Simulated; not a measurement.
# BiKO6Li6, r2SCAN: a self-consistent calculation at fixed positions

Program: an electronic-structure code (development build), plane waves with its own PAW datasets. The cell is strained, with displaced atoms. It was generated, and needn't be a real material.

## Input

Lengths are in Å, energies in eV and positions fractional. Keys for the starting density, mixing and convergence are left out.

```yaml
crystal:
  lattice:
    - [4.320465, 2.506935, 2.518574]
    - [-4.352724, 2.555338, 2.52604]
    - [0.025789, -5.011071, 2.471143]
  atoms:
    - { symbol: Bi, position: [0.994262, 0.011376, 0.006085] }
    - { symbol: K, position: [0.501119, 0.474195, 0.486628] }
    - { symbol: O, position: [0.26245, 0.89198, 0.244449] }
    - { symbol: O, position: [0.266797, 0.283888, 0.914073] }
    - { symbol: O, position: [0.909415, 0.251387, 0.266771] }
    - { symbol: O, position: [0.755456, 0.125435, 0.720682] }
    - { symbol: O, position: [0.090487, 0.712939, 0.727578] }
    - { symbol: O, position: [0.708487, 0.738187, 0.078195] }
    - { symbol: Li, position: [0.653105, 0.321169, 0.972124] }
    - { symbol: Li, position: [0.002352, 0.659623, 0.344719] }
    - { symbol: Li, position: [0.348186, 0.010816, 0.660752] }
    - { symbol: Li, position: [0.361536, 0.658362, 0.97152] }
    - { symbol: Li, position: [0.012927, 0.367984, 0.658478] }
    - { symbol: Li, position: [0.68549, 0.011582, 0.380238] }
kpoints:
  mp_grid: { grid: [4, 4, 4], shift: [0.0, 0.5, 0.5] }
magnetization:
  spin_polarized: false
scf:
  occupations: { method: fermi_dirac }
  lower_state_search: "off"
hamiltonian:
  pseudopotentials: { kind: paw }
  xc: r2scan
basis:
  ecutwfc: 500
```

## Result

- Free energy: -18604.5740 eV per cell, -1328.8981 eV per atom (its zero depends on the PAW datasets)
- Energy extrapolated to zero smearing: -18604.5740 eV per cell
- Valence electrons: 78
- k-points at the start of the run: 32
- Spin: not polarised

Electrons near each atom are the smooth valence density's integral over a sphere (radii in Å: Bi 1.40, K 1.40, O 0.95, Li 1.40). The spheres may overlap, only waves up to 11 Å⁻¹ are summed, and the values aren't ionic charges.

| Atom | Electrons |
|---|---|
| Bi 1 | 13.08 |
| K 2 | 7.83 |
| O 3 | 5.67 |
| O 4 | 5.68 |
| O 5 | 5.76 |
| O 6 | 5.73 |
| O 7 | 5.67 |
| O 8 | 5.67 |
| Li 9 | 3.45 |
| Li 10 | 3.17 |
| Li 11 | 3.06 |
| Li 12 | 3.82 |
| Li 13 | 3.85 |
| Li 14 | 3.70 |

Long-wave Fourier components of the smooth valence density, as the integral over the cell of the density times exp(-iG·r), in electrons:

| h k l | d, Å | Re | Im |
|---|---|---|---|
| 0 1 0 | 5.350 | 9.55 | -2.67 |
| 1 0 0 | 5.317 | 11.3 | 0.44 |
| 0 0 1 | 5.287 | 11.3 | 0.38 |
| 0 1 -1 | 4.371 | 6.85 | 3.36 |
| 1 -1 0 | 4.336 | 6.57 | 2.55 |
| 1 0 -1 | 4.329 | 6.73 | -1.30 |
| 1 1 -1 | 3.389 | 12.9 | -1.44 |
| 1 1 0 | 3.382 | 14.9 | 1.04 |
| 1 -1 1 | 3.364 | 14.3 | 0.28 |
| 1 0 1 | 3.353 | 11.0 | -0.77 |
| 0 1 1 | 3.351 | 13.5 | -1.01 |
| 1 -1 -1 | 3.342 | 13.4 | 4.21 |
| 0 2 -1 | 2.684 | -13.4 | 0.39 |
| 0 2 0 | 2.675 | -3.29 | -0.98 |

This state isn't known to be the ground state.
